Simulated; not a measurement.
# F6MnNi, r2SCAN: a self-consistent calculation at fixed positions

Program: an electronic-structure code (development build), plane waves with its own PAW datasets. The cell is a known structure type with other elements put in, at an estimated volume. It was generated, and needn't be a real material.

## Input

Lengths are in Å, energies in eV and positions fractional. Keys for the starting density, mixing and convergence are left out.

```yaml
crystal:
  lattice:
    - [2.67304762, 4.62984915, 0.0]
    - [-2.67304762, 4.62984915, 0.0]
    - [0.0, -3.0865661, 4.6731792]
  atoms:
    - { symbol: F, position: [0.3557, 0.1713, 0.2649] }
    - { symbol: F, position: [0.7379, 0.3557, 0.2649] }
    - { symbol: F, position: [0.1713, 0.7379, 0.2649] }
    - { symbol: F, position: [0.6443, 0.8287, 0.7351] }
    - { symbol: F, position: [0.2621, 0.6443, 0.7351] }
    - { symbol: F, position: [0.8287, 0.2621, 0.7351] }
    - { symbol: Mn, position: [0.0, 0.0, 0.0] }
    - { symbol: Ni, position: [0.5, 0.5, 0.5] }
kpoints:
  mp_grid: { grid: [4, 4, 4], shift: [0.0, 0.0, 0.0] }
magnetization:
  spin_polarized: false
scf:
  occupations: { method: fermi_dirac }
  lower_state_search: "off"
hamiltonian:
  pseudopotentials: { kind: paw }
  xc: r2scan
basis:
  ecutwfc: 500
```

## Result

- Free energy: -14604.2944 eV per cell, -1825.5368 eV per atom (its zero depends on the PAW datasets)
- Energy extrapolated to zero smearing: -14604.1416 eV per cell
- Valence electrons: 75
- k-points at the start of the run: 14
- Spin: not polarised

Electrons near each atom are the smooth valence density's integral over a sphere (radii in Å: F 0.96, Mn 1.40, Ni 1.38). The spheres may overlap, only waves up to 11 Å⁻¹ are summed, and the values aren't ionic charges.

| Atom | Electrons |
|---|---|
| F 1 | 6.67 |
| F 2 | 6.67 |
| F 3 | 6.67 |
| F 4 | 6.67 |
| F 5 | 6.67 |
| F 6 | 6.67 |
| Mn 7 | 13.93 |
| Ni 8 | 18.24 |

Long-wave Fourier components of the smooth valence density, as its integral over the cell times exp(-iG·r), in electrons:

| h k l | d, Å | Re | Im |
|---|---|---|---|
| 0 0 1 | 4.673 | -6.75 | 0.00 |
| 1 1 -1 | 4.396 | -5.91 | 0.00 |
| 0 1 0 | 4.396 | -5.91 | 0.00 |
| 1 0 0 | 4.396 | -5.91 | 0.00 |
| 1 1 0 | 3.863 | 34.2 | 0.00 |
| 0 1 -1 | 3.863 | 34.2 | 0.00 |
| 1 0 -1 | 3.863 | 34.2 | 0.00 |
| 0 1 1 | 2.795 | 15.7 | 0.00 |
| 1 0 1 | 2.795 | 15.7 | 0.00 |
| 1 1 -2 | 2.795 | 15.7 | 0.00 |
| 1 2 -1 | 2.673 | 9.27 | 0.00 |
| 2 1 -1 | 2.673 | 9.27 | 0.00 |
| 1 -1 0 | 2.673 | 9.27 | 0.00 |
| 1 1 1 | 2.398 | -2.19 | 0.00 |

This state isn't known to be the ground state.
